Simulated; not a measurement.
# Nd2Ti2Se2O5, r2SCAN: a self-consistent calculation at fixed positions

Program: an electronic-structure code (development build), plane waves with its own PAW datasets. The cell is a known structure type with other elements put in, then strained and with its atoms displaced. It was generated, and needn't be a real material.

## Input

Lengths are in Å, energies in eV and positions fractional. Keys for the starting density, mixing and convergence are left out.

```yaml
crystal:
  lattice:
    - [-0.018291, 3.966858, -0.026635]
    - [3.912138, -0.018291, -0.030534]
    - [2.038406, 2.054086, -11.949846]
  atoms:
    - { symbol: Nd, position: [0.335878, 0.32771, 0.33016] }
    - { symbol: Nd, position: [0.664806, 0.669967, 0.667156] }
    - { symbol: Ti, position: [0.089619, 0.076671, 0.840146] }
    - { symbol: Ti, position: [0.928684, 0.916415, 0.155099] }
    - { symbol: Se, position: [0.199097, 0.196323, 0.59361] }
    - { symbol: Se, position: [0.813225, 0.798413, 0.404952] }
    - { symbol: O, position: [0.617724, 0.094464, 0.804517] }
    - { symbol: O, position: [0.106121, 0.58024, 0.802123] }
    - { symbol: O, position: [0.411969, 0.905661, 0.186363] }
    - { symbol: O, position: [0.920707, 0.40907, 0.189376] }
    - { symbol: O, position: [0.992181, 9.6e-05, 0.001675] }
kpoints:
  mp_grid: { grid: [5, 5, 2], shift: [0.5, 0.0, 0.5] }
magnetization:
  spin_polarized: false
scf:
  occupations: { method: fermi_dirac }
  lower_state_search: standard
hamiltonian:
  pseudopotentials: { kind: paw }
  xc: r2scan
total_charge: -1
basis:
  ecutwfc: 500
```

## Result

- Free energy: -33502.0459 eV per cell, -3045.6405 eV per atom (its zero depends on the PAW datasets)
- Energy extrapolated to zero smearing: -33501.6401 eV per cell
- Valence electrons: 115
- k-points at the start of the run: 25
- Spin: not polarised

Electrons near each atom are the smooth valence density's integral over a sphere (radii in Å: Nd 1.40, Ti 1.40, Se 1.40, O 0.95). The spheres may overlap, only waves up to 11 Å⁻¹ are summed, and the values aren't ionic charges.

| Atom | Electrons |
|---|---|
| Nd 1 | 11.57 |
| Nd 2 | 11.59 |
| Ti 3 | 11.46 |
| Ti 4 | 11.67 |
| Se 5 | 15.34 |
| Se 6 | 15.33 |
| O 7 | 5.73 |
| O 8 | 5.75 |
| O 9 | 5.73 |
| O 10 | 5.74 |
| O 11 | 5.73 |

Long-wave Fourier components of the smooth valence density, as its integral over the cell times exp(-iG·r), in electrons:

| h k l | d, Å | Re | Im |
|---|---|---|---|
| 0 0 1 | 11.919 | -11.8 | 0.13 |
| 0 0 2 | 5.960 | -20.0 | -1.42 |
| 0 0 3 | 3.973 | -7.19 | -1.95 |
| 1 0 1 | 3.921 | 17.0 | -0.59 |
| 1 0 0 | 3.904 | 20.4 | -0.88 |
| 0 1 1 | 3.870 | 18.2 | 0.24 |
| 0 1 0 | 3.850 | 19.4 | 0.08 |
| 1 0 2 | 3.568 | 3.54 | 0.90 |
| 0 1 2 | 3.531 | 4.61 | 0.02 |
| 1 0 -1 | 3.530 | 2.60 | 0.82 |
| 0 1 -1 | 3.488 | 2.23 | -0.13 |
| 1 0 3 | 3.070 | 8.66 | -0.51 |
| 0 1 3 | 3.047 | 9.47 | -0.16 |
| 1 0 -2 | 3.029 | 9.06 | 0.25 |

This state isn't known to be the ground state.
